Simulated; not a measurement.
# H3CaCo, r2SCAN: a self-consistent calculation at fixed positions

Program: an electronic-structure code (development build), plane waves with its own PAW datasets. The cell is a known structure type with other elements put in, at an estimated volume. It was generated, and needn't be a real material.

## Input

Lengths are in Å, energies in eV and positions fractional. Keys for the starting density, mixing and convergence are left out.

```yaml
crystal:
  lattice:
    - [3.609383, 0.0, 0.0]
    - [0.0, 3.609383, 0.0]
    - [0.0, 0.0, 3.609383]
  atoms:
    - { symbol: H, position: [0.5, 0.0, 0.0] }
    - { symbol: H, position: [0.0, 0.5, 0.0] }
    - { symbol: H, position: [0.0, 0.0, 0.5] }
    - { symbol: Ca, position: [0.5, 0.5, 0.5] }
    - { symbol: Co, position: [0.0, 0.0, 0.0] }
kpoints:
  mp_grid: { grid: [5, 5, 5], shift: [0.0, 0.0, 0.0] }
magnetization:
  spin_polarized: false
scf:
  occupations: { method: fermi_dirac }
  lower_state_search: "off"
hamiltonian:
  pseudopotentials: { kind: paw }
  xc: r2scan
basis:
  ecutwfc: 500
```

## Result

- Free energy: -7003.0231 eV per cell, -1400.6046 eV per atom (its zero depends on the PAW datasets)
- Energy extrapolated to zero smearing: -7002.9903 eV per cell
- Valence electrons: 30
- k-points at the start of the run: 10
- Spin: not polarised

Electrons near each atom are the smooth valence density's integral over a sphere (radii in Å: H 0.66, Ca 1.40, Co 1.39). The spheres may overlap, only waves up to 11 Å⁻¹ are summed, and the values aren't ionic charges.

| Atom | Electrons |
|---|---|
| H 1 | 0.68 |
| H 2 | 0.68 |
| H 3 | 0.68 |
| Ca 4 | 8.52 |
| Co 5 | 16.78 |

Long-wave Fourier components of the smooth valence density, as its integral over the cell times exp(-iG·r), in electrons:

| h k l | d, Å | Re | Im |
|---|---|---|---|
| 0 0 1 | 3.609 | 8.11 | 0.00 |
| 0 1 0 | 3.609 | 8.11 | 0.00 |
| 1 0 0 | 3.609 | 8.11 | 0.00 |
| 0 1 1 | 2.552 | 15.7 | 0.00 |
| 0 1 -1 | 2.552 | 15.7 | 0.00 |
| 1 0 1 | 2.552 | 15.7 | 0.00 |
| 1 0 -1 | 2.552 | 15.7 | 0.00 |
| 1 1 0 | 2.552 | 15.7 | 0.00 |
| 1 -1 0 | 2.552 | 15.7 | 0.00 |
| 1 1 1 | 2.084 | 4.68 | 0.00 |
| 1 1 -1 | 2.084 | 4.68 | 0.00 |
| 1 -1 1 | 2.084 | 4.68 | 0.00 |
| 1 -1 -1 | 2.084 | 4.68 | 0.00 |
| 0 0 2 | 1.805 | 12.8 | 0.00 |

This state isn't known to be the ground state.
